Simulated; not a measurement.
# O8Na2Sb2, PBEsol: a self-consistent calculation at fixed positions

Program: an electronic-structure code (development build), plane waves with its own PAW datasets. The cell is a known structure type with other elements put in, then strained and with its atoms displaced. It was generated, and needn't be a real material.

## Input

Lengths are in Å, energies in eV and positions fractional. Keys for the starting density, mixing and convergence are left out.

```yaml
crystal:
  lattice:
    - [2.83381, 4.302578, -0.005022]
    - [2.974425, -4.397209, 0.044693]
    - [-0.047657, 0.040192, -6.94775]
  atoms:
    - { symbol: O, position: [0.229328, 0.76265, 0.947689] }
    - { symbol: O, position: [0.764738, 0.251099, 0.445451] }
    - { symbol: O, position: [0.76332, 0.254027, 0.040952] }
    - { symbol: O, position: [0.243191, 0.745207, 0.538046] }
    - { symbol: Na, position: [0.010731, 0.996608, 0.996799] }
    - { symbol: Na, position: [0.007803, 0.006986, 0.493881] }
    - { symbol: O, position: [0.695652, 0.763264, 0.751526] }
    - { symbol: O, position: [0.272219, 0.211602, 0.262305] }
    - { symbol: O, position: [0.755373, 0.728226, 0.250179] }
    - { symbol: O, position: [0.24565, 0.274611, 0.763764] }
    - { symbol: Sb, position: [0.345823, 0.64323, 0.745868] }
    - { symbol: Sb, position: [0.6697, 0.364835, 0.248509] }
kpoints:
  mp_grid: { grid: [4, 4, 3], shift: [0.0, 0.5, 0.0] }
magnetization:
  spin_polarized: false
scf:
  occupations: { method: fermi_dirac }
  lower_state_search: "off"
hamiltonian:
  pseudopotentials: { kind: paw }
  xc: pbesol
basis:
  ecutwfc: 420
```

## Result

- Free energy: -20236.0842 eV per cell, -1686.3403 eV per atom (its zero depends on the PAW datasets)
- Energy extrapolated to zero smearing: -20235.7256 eV per cell
- Valence electrons: 96
- k-points at the start of the run: 24
- Spin: not polarised

Electrons near each atom are the smooth valence density's integral over a sphere (radii in Å: O 0.95, Na 1.40, Sb 1.40). The spheres may overlap, only waves up to 11 Å⁻¹ are summed, and the values aren't ionic charges.

| Atom | Electrons |
|---|---|
| O 1 | 5.70 |
| O 2 | 5.79 |
| O 3 | 5.73 |
| O 4 | 5.71 |
| Na 5 | 8.77 |
| Na 6 | 8.68 |
| O 7 | 5.79 |
| O 8 | 5.55 |
| O 9 | 5.62 |
| O 10 | 5.60 |
| Sb 11 | 15.70 |
| Sb 12 | 15.45 |

Long-wave Fourier components of the smooth valence density, as its integral over the cell times exp(-iG·r), in electrons:

| h k l | d, Å | Re | Im |
|---|---|---|---|
| 0 0 1 | 6.947 | -0.11 | -0.31 |
| 0 1 0 | 4.902 | 1.03 | 0.37 |
| 1 0 0 | 4.758 | 3.08 | -0.50 |
| 1 -1 0 | 4.348 | 7.26 | -0.67 |
| 0 1 -1 | 4.039 | 22.4 | 0.40 |
| 0 1 1 | 3.973 | -21.5 | -0.56 |
| 1 0 -1 | 3.934 | -23.3 | 2.49 |
| 1 0 1 | 3.917 | 24.3 | -1.58 |
| 1 -1 1 | 3.704 | -23.8 | -1.30 |
| 1 -1 -1 | 3.667 | 24.2 | -2.17 |
| 0 0 2 | 3.474 | -8.25 | 3.27 |
| 1 1 0 | 2.903 | 30.2 | -4.01 |
| 0 1 -2 | 2.858 | 22.3 | -2.09 |
| 1 0 -2 | 2.812 | 23.6 | -2.59 |

This state isn't known to be the ground state.
